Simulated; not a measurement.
# N2Nb2Cr2, ωPBEh: a self-consistent calculation at fixed positions

Program: an electronic-structure code (development build), plane waves with its own PAW datasets. The cell is strained, with displaced atoms. It was generated, and needn't be a real material.

## Input

Lengths are in Å, energies in eV and positions fractional. Keys for the starting density, mixing and convergence are left out.

```yaml
crystal:
  lattice:
    - [2.996837, 4.4e-05, -5.4e-05]
    - [4.4e-05, 2.996888, 1.2e-05]
    - [-0.000131, 2.9e-05, 7.293361]
  atoms:
    - { symbol: "N", position: [0.01064, 0.49914, 0.344913] }
    - { symbol: "N", position: [0.52652, 0.961181, 0.657785] }
    - { symbol: Nb, position: [0.935714, 0.506021, 0.676569], spin: 1.0 }
    - { symbol: Nb, position: [0.549638, 0.042363, 0.323451], spin: 1.0 }
    - { symbol: Cr, position: [0.962004, 0.473117, 0.101971], spin: 3.0 }
    - { symbol: Cr, position: [0.498167, 0.995157, 0.931813], spin: 3.0 }
kpoints:
  mp_grid: { grid: [6, 6, 3], shift: [0, 0, 0] }
magnetization:
  spin_polarized: true
scf:
  occupations: { method: fermi_dirac, width: 0.0222 }
hamiltonian:
  pseudopotentials: { kind: paw }
  xc: wpbeh
basis:
  ecutwfc: 420
```

## Result

- Free energy: -16630.4420 eV per cell, -2771.7403 eV per atom (its zero depends on the PAW datasets)
- Energy extrapolated to zero smearing: -16630.4415 eV per cell
- Valence electrons: 64
- k-points at the start of the run: 56
- Spin: collinear
- Total spin moment of the cell: about -0.4 μB

Electrons near each atom are the smooth valence density's integral over a sphere (radii in Å: N 1.02, Nb 1.40, Cr 1.40). The spheres may overlap, only waves up to 11 Å⁻¹ are summed, and the values aren't ionic charges. The spin moments are the program's own, from other spheres that don't overlap.

| Atom | Electrons | Spin moment, μB |
|---|---|---|
| N 1 | 5.36 | 0.02 |
| N 2 | 5.30 | 0.00 |
| Nb 3 | 12.04 | 0.21 |
| Nb 4 | 12.06 | -0.24 |
| Cr 5 | 14.56 | 1.33 |
| Cr 6 | 13.96 | -1.88 |

Long-wave Fourier components of the smooth valence density, as the integral over the cell of the density times exp(-iG·r), in electrons:

| h k l | d, Å | Re | Im |
|---|---|---|---|
| 0 0 1 | 7.293 | 6.89 | -2.35 |
| 0 0 2 | 3.647 | -2.95 | -2.10 |
| 0 1 0 | 2.997 | -0.20 | -2.04 |
| 1 0 0 | 2.997 | -0.45 | 7.32 |
| 0 1 1 | 2.772 | -2.18 | 2.47 |
| 1 0 -1 | 2.772 | -1.32 | 3.25 |
| 0 1 -1 | 2.772 | 4.63 | -4.03 |
| 1 0 1 | 2.772 | -0.91 | -4.22 |
| 0 0 3 | 2.431 | 15.0 | 0.03 |
| 1 0 -2 | 2.315 | -5.45 | 13.4 |
| 0 1 2 | 2.315 | 3.27 | 15.8 |
| 0 1 -2 | 2.315 | 2.53 | -15.4 |
| 1 0 2 | 2.315 | 0.01 | -16.8 |
| 1 1 0 | 2.119 | -25.2 | -2.31 |

This state isn't known to be the ground state. A hybrid can settle in a wrong state on a partly filled d or f shell, so these values are doubtful.
